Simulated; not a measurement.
# Ba2Ti2O6, r2SCAN +U: a self-consistent calculation at fixed positions

Program: an electronic-structure code (development build), plane waves with its own PAW datasets. The cell matches entry 9015236 of the Crystallography Open Database, at 0.998 times its volume per atom.

## Input

Lengths are in Å, energies in eV and positions fractional. Keys for the starting density, mixing and convergence are left out.

```yaml
crystal:
  lattice:
    - [4.00137132, 0.0, 0.0]
    - [0.02192642, 8.00270267, 0.0]
    - [0.01096321, 0.01093323, 4.00134134]
  atoms:
    - { symbol: Ba, position: [0.0, 0.0, 0.0] }
    - { symbol: Ba, position: [0.0, 0.5, 0.0] }
    - { symbol: Ti, position: [0.4853, 0.24265, 0.4853] }
    - { symbol: Ti, position: [0.4853, 0.74265, 0.4853] }
    - { symbol: O, position: [0.5088, 0.2544, 0.0185] }
    - { symbol: O, position: [0.5088, 0.7544, 0.0185] }
    - { symbol: O, position: [0.0185, 0.2544, 0.5088] }
    - { symbol: O, position: [0.0185, 0.7544, 0.5088] }
    - { symbol: O, position: [0.5088, 0.00925, 0.5088] }
    - { symbol: O, position: [0.5088, 0.50925, 0.5088] }
kpoints:
  mp_grid: { grid: [5, 3, 5], shift: [0.5, 0.5, 0.5] }
magnetization:
  spin_polarized: false
scf:
  occupations: { method: methfessel_paxton, width: 0.0223 }
hamiltonian:
  pseudopotentials: { kind: paw }
  xc: r2scan
  hubbard:
    projectors: all-electron-ortho-atomic
    sites: [{ species: Ti, l: d, u_eff: 6.25 }]
basis:
  ecutwfc: 500
```

## Result

- Free energy: -20357.1524 eV per cell, -2035.7152 eV per atom (its zero depends on the PAW datasets)
- Energy extrapolated to zero smearing: -20357.1524 eV per cell
- Valence electrons: 80
- k-points at the start of the run: 24
- Spin: not polarised

Electrons near each atom are the smooth valence density's integral over a sphere (radii in Å: Ba 1.40, Ti 1.40, O 0.95). The spheres may overlap, only waves up to 11 Å⁻¹ are summed, and the values aren't ionic charges.

| Atom | Electrons |
|---|---|
| Ba 1 | 7.45 |
| Ba 2 | 7.45 |
| Ti 3 | 11.75 |
| Ti 4 | 11.75 |
| O 5 | 5.79 |
| O 6 | 5.79 |
| O 7 | 5.79 |
| O 8 | 5.79 |
| O 9 | 5.79 |
| O 10 | 5.79 |

Eigenvalues of the Hubbard occupation matrices (for one spin):

- Ti 3 3d: 0.15 0.15 0.15 0.28 0.28
- Ti 4 3d: 0.15 0.15 0.15 0.28 0.28

Long-wave Fourier components of the smooth valence density, as its integral over the cell times exp(-iG·r), in electrons:

| h k l | d, Å | Re | Im |
|---|---|---|---|
| 1 0 0 | 4.001 | -16.8 | -1.67 |
| 0 0 1 | 4.001 | -16.8 | -1.67 |
| 0 2 0 | 4.001 | -16.8 | -1.67 |
| 1 0 1 | 2.833 | 10.7 | 4.61 |
| 0 2 1 | 2.833 | 10.7 | 4.61 |
| 1 2 0 | 2.833 | 10.7 | 4.61 |
| 1 0 -1 | 2.825 | 10.7 | 0.00 |
| 0 2 -1 | 2.825 | 10.7 | 0.00 |
| 1 -2 0 | 2.825 | 10.7 | 0.00 |
| 1 2 1 | 2.317 | 14.4 | -8.18 |
| 1 -2 -1 | 2.308 | 14.4 | 2.74 |
| 1 2 -1 | 2.308 | 14.4 | -2.74 |
| 1 -2 1 | 2.308 | 14.4 | -2.74 |
| 2 0 0 | 2.001 | 29.3 | -1.09 |

This state isn't known to be the ground state.
